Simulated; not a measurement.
# Ru3Sn3Tm3, r2SCAN +U: a self-consistent calculation at fixed positions

Program: an electronic-structure code (development build), plane waves with its own PAW datasets. The cell is a known structure type with other elements put in, then strained and with its atoms displaced. It was generated, and needn't be a real material.

## Input

Lengths are in Å, energies in eV and positions fractional. Keys for the starting density, mixing and convergence are left out.

```yaml
crystal:
  lattice:
    - [3.766201, 6.555094, -0.002035]
    - [-3.857808, 6.607984, 0.019339]
    - [-0.010884, 0.005087, 3.865936]
  symmetry: { detect: false, time_reversal: true }
  atoms:
    - { symbol: Ru, position: [0.012627, 0.982755, 0.48832] }
    - { symbol: Sn, position: [0.756276, 0.27651, 0.047599] }
    - { symbol: Sn, position: [0.241724, 0.016241, 0.999372] }
    - { symbol: Sn, position: [0.990693, 0.778609, 0.024488] }
    - { symbol: Tm, position: [0.411004, 0.594564, 0.476881] }
    - { symbol: Tm, position: [0.579938, 0.99968, 0.525388] }
    - { symbol: Tm, position: [0.020564, 0.401997, 0.487407] }
    - { symbol: Ru, position: [0.340784, 0.352868, 0.957861] }
    - { symbol: Ru, position: [0.655521, 0.656755, 0.963626] }
kpoints:
  mp_grid: { grid: [3, 3, 5], shift: [0.5, 0.0, 0.0] }
magnetization:
  spin_polarized: false
scf:
  occupations: { method: fermi_dirac }
hamiltonian:
  pseudopotentials: { kind: paw }
  xc: r2scan
  hubbard:
    projectors: atomic
    sites:
      - { species: Ru, l: d, u: 2.4, j: 0.83 }
      - { species: Tm, l: f, u: 4.02, j: 0.9 }
basis:
  ecutwfc: 500
```

## Result

- Free energy: -74549.2726 eV per cell, -8283.2525 eV per atom (its zero depends on the PAW datasets)
- Energy extrapolated to zero smearing: -74549.0123 eV per cell
- Valence electrons: 159
- k-points at the start of the run: 23
- Spin: not polarised

Electrons near each atom are the smooth valence density's integral over a sphere (radii in Å: Ru 1.40, Sn 1.40, Tm 1.40). The spheres may overlap, only waves up to 11 Å⁻¹ are summed, and the values aren't ionic charges.

| Atom | Electrons |
|---|---|
| Ru 1 | 15.49 |
| Sn 2 | 12.38 |
| Sn 3 | 12.41 |
| Sn 4 | 12.43 |
| Tm 5 | 20.96 |
| Tm 6 | 20.86 |
| Tm 7 | 20.88 |
| Ru 8 | 15.12 |
| Ru 9 | 15.16 |

Eigenvalues of the Hubbard occupation matrices (for one spin):

- Ru 1 4d: 0.84 0.84 0.86 0.90 0.91
- Tm 5 4f: 0.35 0.98 0.98 0.99 1.00 1.00 1.00
- Tm 6 4f: 0.36 0.99 0.99 0.99 1.00 1.00 1.00
- Tm 7 4f: 0.36 0.99 0.99 0.99 1.00 1.00 1.00
- Ru 8 4d: 0.77 0.82 0.84 0.90 0.92
- Ru 9 4d: 0.77 0.81 0.86 0.89 0.92

Long-wave Fourier components of the smooth valence density, as its integral over the cell times exp(-iG·r), in electrons:

| h k l | d, Å | Re | Im |
|---|---|---|---|
| 0 1 0 | 6.637 | -3.45 | 0.47 |
| 1 1 0 | 6.581 | 0.86 | -2.45 |
| 1 0 0 | 6.557 | -3.42 | -4.33 |
| 0 0 1 | 3.866 | -13.1 | -0.68 |
| 1 2 0 | 3.826 | -1.97 | 19.6 |
| 1 -1 0 | 3.812 | 7.65 | 15.3 |
| 2 1 0 | 3.780 | 5.32 | -11.6 |
| 0 1 1 | 3.349 | -3.16 | 1.10 |
| 1 1 1 | 3.337 | 1.86 | -10.8 |
| 1 0 -1 | 3.335 | -0.81 | 10.6 |
| 0 1 -1 | 3.332 | -2.44 | -3.18 |
| 1 1 -1 | 3.330 | 4.83 | 7.29 |
| 1 0 1 | 3.325 | -0.21 | -2.81 |
| 0 2 0 | 3.318 | 23.7 | 7.29 |

This state isn't known to be the ground state.
